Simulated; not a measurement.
# SnCs2I6Cl, r2SCAN: a self-consistent calculation at fixed positions

Program: an electronic-structure code (development build), plane waves with its own PAW datasets. The cell is a crystal's, with a point defect. It was generated, and needn't be a real material.

## Input

Lengths are in Å, energies in eV and positions fractional. Keys for the starting density, mixing and convergence are left out.

```yaml
crystal:
  lattice:
    - [-0.024294, 5.849968, 5.874164]
    - [5.875242, -0.008727, 5.858597]
    - [5.920426, 5.879585, -0.053911]
  atoms:
    - { symbol: Sn, position: [0.001164, 0.978056, 0.014001] }
    - { symbol: Cs, position: [0.257156, 0.246154, 0.254372] }
    - { symbol: Cs, position: [0.756636, 0.749393, 0.745645] }
    - { symbol: I, position: [0.768931, 0.227501, 0.257394] }
    - { symbol: I, position: [0.248288, 0.764808, 0.239429] }
    - { symbol: I, position: [0.234555, 0.754387, 0.769773] }
    - { symbol: I, position: [0.761859, 0.241798, 0.762008] }
    - { symbol: I, position: [0.259027, 0.233332, 0.750849] }
    - { symbol: I, position: [0.765536, 0.739738, 0.252952] }
    - { symbol: Cl, position: [0.533054, 0.339263, 0.563978] }
kpoints:
  mp_grid: { grid: [3, 3, 3], shift: [0.5, 0.5, 0.0] }
magnetization:
  spin_polarized: false
scf:
  occupations: { method: fermi_dirac }
  lower_state_search: "off"
hamiltonian:
  pseudopotentials: { kind: paw }
  xc: r2scan
total_charge: 2
basis:
  ecutwfc: 500
```

## Result

- Free energy: -63679.5534 eV per cell, -6367.9553 eV per atom (its zero depends on the PAW datasets)
- Energy extrapolated to zero smearing: -63679.4548 eV per cell
- Valence electrons: 139
- k-points at the start of the run: 14
- Spin: not polarised

Electrons near each atom are the smooth valence density's integral over a sphere (radii in Å: Sn 1.40, Cs 1.40, I 1.40, Cl 1.28). The spheres may overlap, only waves up to 11 Å⁻¹ are summed, and the values aren't ionic charges.

| Atom | Electrons |
|---|---|
| Sn 1 | 12.11 |
| Cs 2 | 6.64 |
| Cs 3 | 6.64 |
| I 4 | 14.98 |
| I 5 | 15.01 |
| I 6 | 15.02 |
| I 7 | 14.98 |
| I 8 | 15.01 |
| I 9 | 15.01 |
| Cl 10 | 6.19 |

Long-wave Fourier components of the smooth valence density, as its integral over the cell times exp(-iG·r), in electrons:

| h k l | d, Å | Re | Im |
|---|---|---|---|
| 0 0 1 | 6.851 | 9.36 | 1.02 |
| 1 0 0 | 6.806 | 11.5 | 1.04 |
| 0 1 0 | 6.782 | 14.3 | -2.94 |
| 1 1 1 | 6.769 | 10.0 | -1.76 |
| 0 1 1 | 5.910 | 32.5 | 5.86 |
| 1 1 0 | 5.893 | 31.6 | 5.61 |
| 1 0 1 | 5.869 | 32.1 | -8.11 |
| 1 0 -1 | 4.198 | -0.61 | 0.43 |
| 0 1 -1 | 4.172 | -4.97 | 8.66 |
| 1 1 2 | 4.172 | -0.62 | 3.54 |
| 1 -1 0 | 4.157 | -3.81 | -8.53 |
| 1 2 1 | 4.149 | -4.81 | 1.95 |
| 2 1 1 | 4.145 | -0.87 | 3.64 |
| 0 1 2 | 3.578 | 2.55 | -0.94 |

This state isn't known to be the ground state.
